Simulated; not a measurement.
# Rb2O6C6, a composed functional: a self-consistent calculation at fixed positions

Program: an electronic-structure code (development build), plane waves with its own PAW datasets. The cell matches entry 7051226 of the Crystallography Open Database, at 0.968 times its volume per atom.

## Input

Lengths are in Å, energies in eV and positions fractional. Keys for the starting density, mixing and convergence are left out.

```yaml
crystal:
  lattice:
    - [6.19282466, 4.1315171, 0.0]
    - [6.19282466, -4.1315171, 0.0]
    - [0.44884873, 0.0, -3.69286611]
  atoms:
    - { symbol: Rb, position: [0.66195, 0.66195, 0.9178] }
    - { symbol: Rb, position: [0.33805, 0.33805, 0.0822] }
    - { symbol: O, position: [0.3267, 0.6733, 0.5] }
    - { symbol: O, position: [0.6733, 0.3267, 0.5] }
    - { symbol: O, position: [0.3259, 0.0047, 0.7406] }
    - { symbol: O, position: [0.9953, 0.6741, 0.2594] }
    - { symbol: O, position: [0.6741, 0.9953, 0.2594] }
    - { symbol: O, position: [0.0047, 0.3259, 0.7406] }
    - { symbol: C, position: [0.1768, 0.8232, 0.5] }
    - { symbol: C, position: [0.8232, 0.1768, 0.5] }
    - { symbol: C, position: [0.1768, 0.001, 0.6286] }
    - { symbol: C, position: [0.999, 0.8232, 0.3714] }
    - { symbol: C, position: [0.8232, 0.999, 0.3714] }
    - { symbol: C, position: [0.001, 0.1768, 0.6286] }
kpoints:
  mp_grid: { grid: [3, 3, 5], shift: [0.0, 0.0, 0.5] }
magnetization:
  spin_polarized: false
scf:
  occupations: { method: methfessel_paxton, width: 0.0877 }
  lower_state_search: "off"
hamiltonian:
  pseudopotentials: { kind: paw }
  xc: { exchange: { pbe: 0.23, slater: 0.77 }, correlation: pbesol }
basis:
  ecutwfc: 420
```

## Result

- Free energy: -11102.9222 eV per cell, -793.0659 eV per atom (its zero depends on the PAW datasets)
- Energy extrapolated to zero smearing: -11102.9222 eV per cell
- Valence electrons: 78
- k-points at the start of the run: 16
- Spin: not polarised

Electrons near each atom are the smooth valence density's integral over a sphere (radii in Å: Rb 1.40, O 0.95, C 1.06). The spheres may overlap, only waves up to 11 Å⁻¹ are summed, and the values aren't ionic charges.

| Atom | Electrons |
|---|---|
| Rb 1 | 7.45 |
| Rb 2 | 7.45 |
| O 3 | 5.90 |
| O 4 | 5.90 |
| O 5 | 5.90 |
| O 6 | 5.90 |
| O 7 | 5.90 |
| O 8 | 5.90 |
| C 9 | 5.26 |
| C 10 | 5.26 |
| C 11 | 5.28 |
| C 12 | 5.28 |
| C 13 | 5.28 |
| C 14 | 5.28 |

Long-wave Fourier components of the smooth valence density, as its integral over the cell times exp(-iG·r), in electrons:

| h k l | d, Å | Re | Im |
|---|---|---|---|
| 0 1 0 | 6.858 | 6.20 | 0.00 |
| 1 0 0 | 6.858 | 6.20 | 0.00 |
| 1 1 0 | 6.148 | 6.58 | 0.00 |
| 1 -1 0 | 4.131 | -1.54 | 0.00 |
| 0 0 1 | 3.693 | -14.6 | 0.00 |
| 1 2 0 | 3.672 | -3.14 | 0.00 |
| 2 1 0 | 3.672 | -3.14 | 0.00 |
| 0 2 0 | 3.429 | -6.60 | 0.00 |
| 2 0 0 | 3.429 | -6.60 | 0.00 |
| 1 1 1 | 3.349 | 6.47 | 0.00 |
| 0 1 1 | 3.347 | 0.48 | 0.00 |
| 1 0 1 | 3.347 | 0.48 | 0.00 |
| 0 1 -1 | 3.164 | -14.6 | 0.00 |
| 1 0 -1 | 3.164 | -14.6 | 0.00 |

This state isn't known to be the ground state.
